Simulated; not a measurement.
# Na10S20Sb10, PBE: a self-consistent calculation at fixed positions

Program: an electronic-structure code (development build), plane waves with its own PAW datasets. The cell is a slab in vacuum. It was generated, and needn't be a real material.

## Input

Lengths are in Å, energies in eV and positions fractional. Keys for the starting density, mixing and convergence are left out.

```yaml
crystal:
  lattice:
    - [5.695331, 0.0, 0.0]
    - [2.778107, -10.088711, 0.0]
    - [0.0, 0.0, 32.30781468]
  atoms:
    - { symbol: Na, position: [0.515972, 0.546519, 0.31184378] }
    - { symbol: Na, position: [0.298968, 0.027786, 0.40737511] }
    - { symbol: Na, position: [0.068198, 0.500949, 0.51519975] }
    - { symbol: Na, position: [0.865561, 0.983956, 0.61208689] }
    - { symbol: Na, position: [0.645973, 0.471718, 0.70819003] }
    - { symbol: Na, position: [0.286049, 0.940037, 0.29215645] }
    - { symbol: Na, position: [0.085422, 0.407184, 0.39168729] }
    - { symbol: Na, position: [0.8449, 0.903522, 0.48703421] }
    - { symbol: Na, position: [0.660633, 0.369446, 0.58640609] }
    - { symbol: Na, position: [0.448707, 0.844687, 0.68267436] }
    - { symbol: S, position: [0.010702, 0.528275, 0.30343347] }
    - { symbol: S, position: [0.807033, 0.003622, 0.40329536] }
    - { symbol: S, position: [0.581, 0.483796, 0.50133304] }
    - { symbol: S, position: [0.378404, 0.976446, 0.604787] }
    - { symbol: S, position: [0.146412, 0.44417, 0.70154913] }
    - { symbol: S, position: [0.793229, 0.950685, 0.29705648] }
    - { symbol: S, position: [0.550512, 0.426128, 0.39319975] }
    - { symbol: S, position: [0.353602, 0.918363, 0.49496146] }
    - { symbol: S, position: [0.111237, 0.403772, 0.59181156] }
    - { symbol: S, position: [0.931433, 0.876902, 0.69170508] }
    - { symbol: Sb, position: [0.736566, 0.149364, 0.33485386] }
    - { symbol: Sb, position: [0.510203, 0.643168, 0.4321006] }
    - { symbol: Sb, position: [0.292837, 0.11945, 0.53086133] }
    - { symbol: Sb, position: [0.057564, 0.589864, 0.63365861] }
    - { symbol: Sb, position: [0.859389, 0.073676, 0.72792597] }
    - { symbol: Sb, position: [0.0843, 0.315294, 0.26445931] }
    - { symbol: Sb, position: [0.85221, 0.806814, 0.3636892] }
    - { symbol: Sb, position: [0.639347, 0.281544, 0.46128704] }
    - { symbol: Sb, position: [0.440603, 0.75913, 0.55961024] }
    - { symbol: Sb, position: [0.227858, 0.238601, 0.66381966] }
    - { symbol: S, position: [0.11152, 0.18203, 0.33489322] }
    - { symbol: S, position: [0.895517, 0.652415, 0.43979172] }
    - { symbol: S, position: [0.690607, 0.142319, 0.53750994] }
    - { symbol: S, position: [0.511354, 0.6209, 0.63341862] }
    - { symbol: S, position: [0.289528, 0.093683, 0.73690576] }
    - { symbol: S, position: [0.658848, 0.299205, 0.26309424] }
    - { symbol: S, position: [0.464419, 0.774928, 0.36459745] }
    - { symbol: S, position: [0.24564, 0.261835, 0.4626768] }
    - { symbol: S, position: [0.025125, 0.739361, 0.56378569] }
    - { symbol: S, position: [0.81495, 0.226557, 0.65876838] }
kpoints:
  mp_grid: { grid: [4, 2, 1], shift: [0.0, 0.5, 0.0] }
magnetization:
  spin_polarized: false
scf:
  occupations: { method: gaussian, width: 0.0105 }
  lower_state_search: "off"
hamiltonian:
  pseudopotentials: { kind: paw }
  xc: pbe
efield:
  axis: 3
  dipole_correction: true
  amplitude: -0.099
basis:
  ecutwfc: 420
```

## Result

- Free energy: -97773.0988 eV per cell, -2444.3275 eV per atom (its zero depends on the PAW datasets)
- Energy extrapolated to zero smearing: -97773.0988 eV per cell
- Valence electrons: 360
- k-points at the start of the run: 4
- Spin: not polarised

Electrons near each atom are the smooth valence density's integral over a sphere (radii in Å: Na 1.40, S 1.32, Sb 1.40). The spheres may overlap, only waves up to 11 Å⁻¹ are summed, and the values aren't ionic charges.

| Atom | Electrons |
|---|---|
| Na 1 | 8.25 |
| Na 2 | 8.26 |
| Na 3 | 8.30 |
| Na 4 | 8.29 |
| Na 5 | 8.21 |
| Na 6 | 8.22 |
| Na 7 | 8.28 |
| Na 8 | 8.26 |
| Na 9 | 8.30 |
| Na 10 | 8.26 |
| S 11 | 5.23 |
| S 12 | 5.41 |
| S 13 | 5.35 |
| S 14 | 5.26 |
| S 15 | 5.36 |
| S 16 | 5.41 |
| S 17 | 5.33 |
| S 18 | 5.43 |
| S 19 | 5.42 |
| S 20 | 5.37 |
| Sb 21 | 13.24 |
| Sb 22 | 13.18 |
| Sb 23 | 13.16 |
| Sb 24 | 13.04 |
| Sb 25 | 13.04 |
| Sb 26 | 12.95 |
| Sb 27 | 13.17 |
| Sb 28 | 13.14 |
| Sb 29 | 12.96 |
| Sb 30 | 13.04 |
| S 31 | 5.49 |
| S 32 | 5.45 |
| S 33 | 5.39 |
| S 34 | 5.29 |
| S 35 | 5.23 |
| S 36 | 5.27 |
| S 37 | 5.48 |
| S 38 | 5.47 |
| S 39 | 5.35 |
| S 40 | 5.37 |

Long-wave Fourier components of the smooth valence density, as the integral over the cell of the density times exp(-iG·r), in electrons:

| h k l | d, Å | Re | Im |
|---|---|---|---|
| 0 0 1 | 32.308 | -230 | -2.25 |
| 0 0 2 | 16.154 | 2.58 | 0.02 |
| 0 0 3 | 10.769 | 75.6 | 1.55 |
| 0 1 0 | 10.089 | 9.25 | -25.4 |
| 0 1 1 | 9.630 | -4.60 | 7.94 |
| 0 1 -1 | 9.630 | 2.40 | -3.85 |
| 0 1 2 | 8.557 | -11.0 | 30.0 |
| 0 1 -2 | 8.557 | -7.58 | 17.8 |
| 0 0 4 | 8.077 | -4.61 | 1.32 |
| 0 1 3 | 7.363 | 7.45 | -12.6 |
| 0 1 -3 | 7.363 | 0.30 | 8.11 |
| 0 0 5 | 6.462 | -42.4 | -2.47 |
| 0 1 4 | 6.305 | 16.6 | -45.6 |
| 0 1 -4 | 6.305 | 3.05 | -19.2 |

This state isn't known to be the ground state.
